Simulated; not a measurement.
# In2Y4P2, r2SCAN: a self-consistent calculation at fixed positions

Program: an electronic-structure code (development build), plane waves with its own PAW datasets. The cell is a known structure type with other elements put in, at an estimated volume. It was generated, and needn't be a real material.

## Input

Lengths are in Å, energies in eV and positions fractional. Keys for the starting density, mixing and convergence are left out.

```yaml
crystal:
  lattice:
    - [3.68011, 0.0, 0.0]
    - [1.840055, -10.525616, 0.0]
    - [0.0, 0.0, -5.177369]
  atoms:
    - { symbol: In, position: [0.03863, 0.92274, 0.75] }
    - { symbol: In, position: [0.96137, 0.07726, 0.25] }
    - { symbol: "Y", position: [0.21876, 0.56248, 0.75] }
    - { symbol: "Y", position: [0.78124, 0.43752, 0.25] }
    - { symbol: P, position: [0.80094, 0.39812, 0.75] }
    - { symbol: P, position: [0.19906, 0.60188, 0.25] }
    - { symbol: "Y", position: [0.37994, 0.24012, 0.75] }
    - { symbol: "Y", position: [0.62006, 0.75988, 0.25] }
kpoints:
  mp_grid: { grid: [5, 2, 4], shift: [0.0, 0.0, 0.5] }
magnetization:
  spin_polarized: false
scf:
  occupations: { method: fermi_dirac }
  lower_state_search: "off"
hamiltonian:
  pseudopotentials: { kind: paw }
  xc: r2scan
basis:
  ecutwfc: 500
```

## Result

- Free energy: -28187.4026 eV per cell, -3523.4253 eV per atom (its zero depends on the PAW datasets)
- Energy extrapolated to zero smearing: -28187.3302 eV per cell
- Valence electrons: 80
- k-points at the start of the run: 12
- Spin: not polarised

Electrons near each atom are the smooth valence density's integral over a sphere (radii in Å: In 1.40, Y 1.40, P 1.39). The spheres may overlap, only waves up to 11 Å⁻¹ are summed, and the values aren't ionic charges.

| Atom | Electrons |
|---|---|
| In 1 | 11.37 |
| In 2 | 11.37 |
| Y 3 | 9.22 |
| Y 4 | 9.22 |
| P 5 | 5.24 |
| P 6 | 5.24 |
| Y 7 | 9.01 |
| Y 8 | 9.01 |

Long-wave Fourier components of the smooth valence density, as its integral over the cell times exp(-iG·r), in electrons:

| h k l | d, Å | Re | Im |
|---|---|---|---|
| 0 1 0 | 10.526 | -3.29 | 0.00 |
| 0 2 0 | 5.263 | 9.59 | 0.00 |
| 0 1 1 | 4.646 | 4.08 | 0.00 |
| 0 1 -1 | 4.646 | -4.08 | 0.00 |
| 0 2 1 | 3.691 | -9.29 | 0.00 |
| 0 2 -1 | 3.691 | 9.29 | 0.00 |
| 1 0 0 | 3.625 | 12.0 | 0.00 |
| 1 1 0 | 3.625 | 12.0 | 0.00 |
| 0 3 0 | 3.509 | -3.44 | 0.00 |
| 1 2 0 | 3.259 | 9.39 | 0.00 |
| 1 -1 0 | 3.259 | 9.39 | 0.00 |
| 1 0 1 | 2.970 | 17.4 | 0.00 |
| 1 0 -1 | 2.970 | -17.4 | 0.00 |
| 1 1 1 | 2.970 | -17.4 | 0.00 |

This state isn't known to be the ground state.
